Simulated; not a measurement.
# P10Gd2, r2SCAN: a self-consistent calculation at fixed positions

Program: an electronic-structure code (development build), plane waves with its own PAW datasets. The cell is a slab in vacuum. It was generated, and needn't be a real material.

## Input

Lengths are in Å, energies in eV and positions fractional. Keys for the starting density, mixing and convergence are left out.

```yaml
crystal:
  lattice:
    - [9.715906, 0.0, 0.0]
    - [0.002779, 5.518492, 0.0]
    - [0.0, 0.0, 20.418986]
  atoms:
    - { symbol: P, position: [0.289564, 0.76708, 0.193637] }
    - { symbol: P, position: [0.730567, 0.047603, 0.050974] }
    - { symbol: P, position: [0.575212, 0.868074, 0.223498] }
    - { symbol: P, position: [0.067585, 0.939309, 0.026317] }
    - { symbol: P, position: [0.392701, 0.897006, 0.028981] }
    - { symbol: P, position: [0.913028, 0.942439, 0.21312] }
    - { symbol: P, position: [0.542833, 0.226312, 0.193011] }
    - { symbol: P, position: [0.988307, 0.563326, 0.049678] }
    - { symbol: P, position: [0.451624, 0.603919, 0.049237] }
    - { symbol: P, position: [0.975712, 0.23867, 0.187849] }
    - { symbol: Gd, position: [0.25859, 0.212785, 0.113575] }
    - { symbol: Gd, position: [0.736207, 0.548354, 0.122184] }
kpoints:
  mp_grid: { grid: [2, 3, 1], shift: [0.5, 0.5, 0.0] }
magnetization:
  spin_polarized: false
scf:
  occupations: { method: fermi_dirac }
  lower_state_search: standard
hamiltonian:
  pseudopotentials: { kind: paw }
  xc: r2scan
basis:
  ecutwfc: 500
```

## Result

- Free energy: -26260.5217 eV per cell, -2188.3768 eV per atom (its zero depends on the PAW datasets)
- Energy extrapolated to zero smearing: -26260.2717 eV per cell
- Valence electrons: 86
- k-points at the start of the run: 3
- Spin: not polarised

Electrons near each atom are the smooth valence density's integral over a sphere (radii in Å: P 1.39, Gd 1.40). The spheres may overlap, only waves up to 11 Å⁻¹ are summed, and the values aren't ionic charges.

| Atom | Electrons |
|---|---|
| P 1 | 3.95 |
| P 2 | 3.92 |
| P 3 | 4.29 |
| P 4 | 4.12 |
| P 5 | 4.89 |
| P 6 | 4.67 |
| P 7 | 4.39 |
| P 8 | 4.20 |
| P 9 | 4.89 |
| P 10 | 4.79 |
| Gd 11 | 15.73 |
| Gd 12 | 15.72 |

Long-wave Fourier components of the smooth valence density, as its integral over the cell times exp(-iG·r), in electrons:

| h k l | d, Å | Re | Im |
|---|---|---|---|
| 0 0 1 | 20.419 | 56.9 | -53.3 |
| 0 0 2 | 10.210 | 4.15 | -57.4 |
| 1 0 0 | 9.716 | -3.29 | 0.67 |
| 1 0 1 | 8.773 | 1.36 | 1.11 |
| 1 0 -1 | 8.773 | -4.14 | -4.68 |
| 1 0 2 | 7.038 | 2.11 | -2.57 |
| 1 0 -2 | 7.038 | 0.72 | -7.32 |
| 0 0 3 | 6.806 | -20.2 | -26.7 |
| 1 0 3 | 5.575 | -1.07 | -3.26 |
| 1 0 -3 | 5.575 | 4.64 | -4.33 |
| 0 1 0 | 5.519 | 0.07 | -3.41 |
| 0 1 1 | 5.327 | -6.63 | -1.96 |
| 0 1 -1 | 5.327 | 2.03 | -2.72 |
| 0 0 4 | 5.105 | -13.8 | -4.22 |

This state isn't known to be the ground state.
